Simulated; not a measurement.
# GdNaRb2F6, PBE +U: a self-consistent calculation at fixed positions

Program: an electronic-structure code (development build), plane waves with its own PAW datasets. The cell is a known structure type with other elements put in, at an estimated volume. It was generated, and needn't be a real material.

## Input

Lengths are in Å, energies in eV and positions fractional. Keys for the starting density, mixing and convergence are left out.

```yaml
crystal:
  lattice:
    - [0.0, 4.58081802, 4.58081802]
    - [4.58081802, 0.0, 4.58081802]
    - [4.58081802, 4.58081802, 0.0]
  atoms:
    - { symbol: Gd, position: [0.0, 0.0, 0.0], spin: 7.0 }
    - { symbol: Na, position: [0.5, 0.5, 0.5] }
    - { symbol: Rb, position: [0.25, 0.25, 0.25] }
    - { symbol: Rb, position: [0.75, 0.75, 0.75] }
    - { symbol: F, position: [0.752138372, 0.247861628, 0.247861628] }
    - { symbol: F, position: [0.247861628, 0.752138372, 0.752138372] }
    - { symbol: F, position: [0.247861628, 0.752138372, 0.247861628] }
    - { symbol: F, position: [0.752138372, 0.247861628, 0.752138372] }
    - { symbol: F, position: [0.247861628, 0.247861628, 0.752138372] }
    - { symbol: F, position: [0.752138372, 0.752138372, 0.247861628] }
kpoints:
  mp_grid: { grid: [4, 4, 4], shift: [0.0, 0.0, 0.0] }
magnetization:
  spin_polarized: true
scf:
  occupations: { method: gaussian, width: 0.0568 }
hamiltonian:
  pseudopotentials: { kind: paw }
  xc: pbe
  hubbard:
    projectors: all-electron-ortho-atomic
    sites: [{ species: Gd, l: f, u_eff: 2.96 }]
basis:
  ecutwfc: 420
```

## Result

- Free energy: -22219.4101 eV per cell, -2221.9410 eV per atom (its zero depends on the PAW datasets)
- Energy extrapolated to zero smearing: -22219.4101 eV per cell
- Valence electrons: 87
- k-points at the start of the run: 8
- Spin: collinear
- Total spin moment of the cell: about 7.0 μB

Electrons near each atom are the smooth valence density's integral over a sphere (radii in Å: Gd 1.40, Na 1.40, Rb 1.40, F 0.96). The spheres may overlap, only waves up to 11 Å⁻¹ are summed, and the values aren't ionic charges. The spin moments are the program's own, from other spheres that don't overlap.

| Atom | Electrons | Spin moment, μB |
|---|---|---|
| Gd 1 | 15.71 | 6.83 |
| Na 2 | 8.40 | 0.00 |
| Rb 3 | 7.44 | 0.00 |
| Rb 4 | 7.44 | 0.00 |
| F 5 | 6.69 | 0.00 |
| F 6 | 6.69 | 0.00 |
| F 7 | 6.69 | 0.00 |
| F 8 | 6.69 | 0.00 |
| F 9 | 6.69 | 0.00 |
| F 10 | 6.69 | 0.00 |

Eigenvalues of the Hubbard occupation matrices (spin up; spin down):

- Gd 1 4f: 1.00 1.00 1.00 1.00 1.00 1.00 1.00; 0.00 0.01 0.01 0.01 0.02 0.02 0.02

Long-wave Fourier components of the smooth valence density, as the integral over the cell of the density times exp(-iG·r), in electrons:

| h k l | d, Å | Re | Im |
|---|---|---|---|
| 0 0 1 | 5.290 | 6.99 | 0.00 |
| 0 1 0 | 5.290 | 6.99 | 0.00 |
| 1 0 0 | 5.290 | 6.99 | 0.00 |
| 1 1 1 | 5.290 | 6.99 | 0.00 |
| 0 1 1 | 4.581 | 21.8 | 0.00 |
| 1 0 1 | 4.581 | 21.8 | 0.00 |
| 1 1 0 | 4.581 | 21.8 | 0.00 |
| 1 2 1 | 3.239 | 15.5 | 0.00 |
| 2 1 1 | 3.239 | 15.5 | 0.00 |
| 0 1 -1 | 3.239 | 15.5 | 0.00 |
| 1 0 -1 | 3.239 | 15.5 | 0.00 |
| 1 1 2 | 3.239 | 15.5 | 0.00 |
| 1 -1 0 | 3.239 | 15.5 | 0.00 |
| 0 1 2 | 2.762 | 3.13 | 0.00 |

This state isn't known to be the ground state.
